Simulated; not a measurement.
# In8Pt2Yb2, a composed functional: a self-consistent calculation at fixed positions

Program: an electronic-structure code (development build), plane waves with its own PAW datasets. The cell is disordered. It was generated, and needn't be a real material.

## Input

Lengths are in Å, energies in eV and positions fractional. Keys for the starting density, mixing and convergence are left out.

```yaml
crystal:
  lattice:
    - [7.23643, -0.635836, -1.113755]
    - [1.027465, 6.931123, -0.302756]
    - [1.205981, 0.740325, 5.716513]
  atoms:
    - { symbol: In, position: [0.418198, 0.271275, 0.419067] }
    - { symbol: In, position: [0.101482, 0.775451, 0.986917] }
    - { symbol: Pt, position: [0.426863, 0.492698, 0.998312] }
    - { symbol: Pt, position: [0.907292, 0.217764, 0.011389] }
    - { symbol: In, position: [0.04595, 0.144083, 0.452492] }
    - { symbol: In, position: [0.762015, 0.445272, 0.400053] }
    - { symbol: In, position: [0.968865, 0.7519, 0.532474] }
    - { symbol: In, position: [0.776759, 0.602833, 0.929536] }
    - { symbol: Yb, position: [0.657541, 0.927516, 0.243256] }
    - { symbol: Yb, position: [0.461441, 0.907513, 0.761373] }
    - { symbol: In, position: [0.152846, 0.417664, 0.729322] }
    - { symbol: In, position: [0.331159, 0.672874, 0.388609] }
kpoints:
  mp_grid: { grid: [3, 3, 3], shift: [0.0, 0.0, 0.5] }
magnetization:
  spin_polarized: false
scf:
  occupations: { method: gaussian, width: 0.173 }
  lower_state_search: "off"
hamiltonian:
  pseudopotentials: { kind: paw }
  xc: { exchange: pbe, correlation: pbe }
basis:
  ecutwfc: 420
```

## Result

- Free energy: -97417.9049 eV per cell, -8118.1587 eV per atom (its zero depends on the PAW datasets)
- Energy extrapolated to zero smearing: -97417.8437 eV per cell
- Valence electrons: 188
- k-points at the start of the run: 14
- Spin: not polarised

Electrons near each atom are the smooth valence density's integral over a sphere (radii in Å: In 1.40, Pt 1.40, Yb 1.40). The spheres may overlap, only waves up to 11 Å⁻¹ are summed, and the values aren't ionic charges.

| Atom | Electrons |
|---|---|
| In 1 | 11.62 |
| In 2 | 11.51 |
| Pt 3 | 16.90 |
| Pt 4 | 16.85 |
| In 5 | 11.49 |
| In 6 | 11.48 |
| In 7 | 11.69 |
| In 8 | 11.65 |
| Yb 9 | 22.09 |
| Yb 10 | 22.07 |
| In 11 | 11.64 |
| In 12 | 11.63 |

Long-wave Fourier components of the smooth valence density, as its integral over the cell times exp(-iG·r), in electrons:

| h k l | d, Å | Re | Im |
|---|---|---|---|
| 1 0 0 | 7.329 | -9.01 | 4.62 |
| 0 1 0 | 6.956 | -2.86 | 14.9 |
| 0 0 1 | 5.848 | 5.03 | -4.41 |
| 1 1 0 | 5.206 | -5.98 | -3.44 |
| 1 -1 0 | 4.899 | -7.53 | 25.4 |
| 0 1 1 | 4.740 | -15.1 | -1.59 |
| 1 0 1 | 4.655 | 21.1 | 13.6 |
| 1 0 -1 | 4.492 | -24.6 | 5.78 |
| 0 1 -1 | 4.252 | -0.73 | 10.4 |
| 1 1 1 | 4.116 | 29.3 | -19.3 |
| 1 -1 -1 | 3.857 | -9.36 | 26.4 |
| 1 1 -1 | 3.695 | -1.91 | 10.0 |
| 2 0 0 | 3.664 | 19.6 | 14.8 |
| 1 -1 1 | 3.661 | 6.79 | -0.12 |

This state isn't known to be the ground state.
